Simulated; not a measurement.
# Mg2Mo2N4, PBE +U: a self-consistent calculation at fixed positions

Program: an electronic-structure code (development build), plane waves with its own PAW datasets. The cell is strained, with displaced atoms. It was generated, and needn't be a real material.

## Input

Lengths are in Å, energies in eV and positions fractional. Keys for the starting density, mixing and convergence are left out.

```yaml
crystal:
  lattice:
    - [2.912745, 0.008535, -0.002076]
    - [-1.448976, 2.514751, 0.001569]
    - [-0.007526, 0.002224, 10.621714]
  atoms:
    - { symbol: Mg, position: [0.019295, 0.040922, 0.009756] }
    - { symbol: Mg, position: [0.070921, 0.068628, 0.511664] }
    - { symbol: Mo, position: [0.364177, 0.652019, 0.754836] }
    - { symbol: Mo, position: [0.642231, 0.331553, 0.259424] }
    - { symbol: "N", position: [0.295882, 0.677759, 0.152799] }
    - { symbol: "N", position: [0.618056, 0.314998, 0.641888] }
    - { symbol: "N", position: [0.274322, 0.625615, 0.368204] }
    - { symbol: "N", position: [0.614925, 0.265615, 0.865971] }
kpoints:
  mp_grid: { grid: [7, 7, 2], shift: [0.5, 0.5, 0.5] }
magnetization:
  spin_polarized: true
  magnetic_field: 19.82
scf:
  occupations: { method: fermi_dirac, width: 0.0178 }
hamiltonian:
  pseudopotentials: { kind: paw }
  xc: pbe
  hubbard:
    projectors: all-electron-ortho-atomic
    sites: [{ species: Mo, l: d, u_eff: 2.09 }]
basis:
  ecutwfc: 420
```

## Result

- Free energy: -15295.4717 eV per cell, -1911.9340 eV per atom (its zero depends on the PAW datasets)
- Energy extrapolated to zero smearing: -15295.4717 eV per cell
- Valence electrons: 68
- k-points at the start of the run: 49
- Spin: collinear, with every site's spin moment under 0.01 μB

Electrons near each atom are the smooth valence density's integral over a sphere (radii in Å: Mg 1.40, Mo 1.40, N 1.02). The spheres may overlap, only waves up to 11 Å⁻¹ are summed, and the values aren't ionic charges.

| Atom | Electrons |
|---|---|
| Mg 1 | 9.41 |
| Mg 2 | 9.68 |
| Mo 3 | 13.63 |
| Mo 4 | 13.68 |
| N 5 | 5.15 |
| N 6 | 5.17 |
| N 7 | 5.14 |
| N 8 | 5.12 |

Long-wave Fourier components of the smooth valence density, as the integral over the cell of the density times exp(-iG·r), in electrons:

| h k l | d, Å | Re | Im |
|---|---|---|---|
| 0 0 1 | 10.622 | -0.70 | -0.03 |
| 0 0 2 | 5.311 | -8.63 | 0.02 |
| 0 0 3 | 3.541 | 0.42 | 0.77 |
| 0 0 4 | 2.655 | 14.7 | -3.90 |
| 1 0 0 | 2.528 | -1.34 | -5.35 |
| 0 1 0 | 2.519 | 0.77 | -5.73 |
| 1 -1 0 | 2.515 | 2.64 | 0.21 |
| 1 0 -1 | 2.460 | -1.84 | 4.38 |
| 1 0 1 | 2.459 | 2.68 | -0.42 |
| 0 1 1 | 2.451 | -0.74 | 2.34 |
| 0 1 -1 | 2.451 | 4.03 | 0.45 |
| 1 -1 -1 | 2.448 | 3.77 | -0.72 |
| 1 -1 1 | 2.447 | -4.90 | 3.11 |
| 1 0 -2 | 2.284 | 20.0 | -1.15 |

This state isn't known to be the ground state.
